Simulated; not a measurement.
# Pd3Ta, PBE with spin-orbit coupling: a self-consistent calculation at fixed positions

Program: an electronic-structure code (development build), plane waves with its own PAW datasets. The cell matches entry 1523443 of the Crystallography Open Database, at 1.039 times its volume per atom.

## Input

Lengths are in Å, energies in eV and positions fractional. Keys for the starting density, mixing and convergence are left out.

```yaml
crystal:
  lattice:
    - [0.0, 3.93, 0.0]
    - [3.93, 0.0, 0.0]
    - [1.965, 1.965, -4.040405]
  atoms:
    - { symbol: Pd, position: [0.75, 0.25, 0.5] }
    - { symbol: Pd, position: [0.25, 0.75, 0.5] }
    - { symbol: Ta, position: [0.0, 0.0, 0.0] }
    - { symbol: Pd, position: [0.5, 0.5, 0.0] }
kpoints:
  mp_grid: { grid: [5, 5, 5], shift: [0.0, 0.0, 0.0] }
magnetization:
  noncollinear: true
  spin_orbit: true
scf:
  occupations: { method: fermi_dirac }
hamiltonian:
  pseudopotentials: { kind: paw_fr }
  xc: pbe
basis:
  ecutwfc: 420
```

## Result

- Free energy: -30881.5422 eV per cell, -7720.3856 eV per atom (its zero depends on the PAW datasets)
- Energy extrapolated to zero smearing: -30881.5147 eV per cell
- Valence electrons: 67
- k-points at the start of the run: 18
- Spin: spinor wavefunctions, with every site's spin moment under 0.01 μB

Electrons near each atom are the smooth valence density's integral over a sphere (radii in Å: Pd 1.40, Ta 1.40). The spheres may overlap, only waves up to 11 Å⁻¹ are summed, and the values aren't ionic charges.

| Atom | Electrons |
|---|---|
| Pd 1 | 17.47 |
| Pd 2 | 17.47 |
| Ta 3 | 11.05 |
| Pd 4 | 17.49 |

Long-wave Fourier components of the smooth valence density, as its integral over the cell times exp(-iG·r), in electrons:

| h k l | d, Å | Re | Im |
|---|---|---|---|
| 0 0 1 | 4.040 | -5.44 | 0.00 |
| 0 1 0 | 3.534 | -5.36 | 0.00 |
| 0 1 1 | 3.534 | -5.36 | 0.00 |
| 1 0 0 | 3.534 | -5.36 | 0.00 |
| 1 0 1 | 3.534 | -5.36 | 0.00 |
| 1 1 1 | 2.779 | -5.01 | 0.00 |
| 1 -1 0 | 2.779 | -5.01 | 0.00 |
| 1 1 0 | 2.290 | 30.9 | 0.00 |
| 1 1 2 | 2.290 | 30.9 | 0.00 |
| 1 -1 1 | 2.290 | 30.9 | 0.00 |
| 1 -1 -1 | 2.290 | 30.9 | 0.00 |
| 0 1 2 | 2.222 | -4.38 | 0.00 |
| 0 1 -1 | 2.222 | -4.38 | 0.00 |
| 1 0 2 | 2.222 | -4.38 | 0.00 |

This state isn't known to be the ground state.
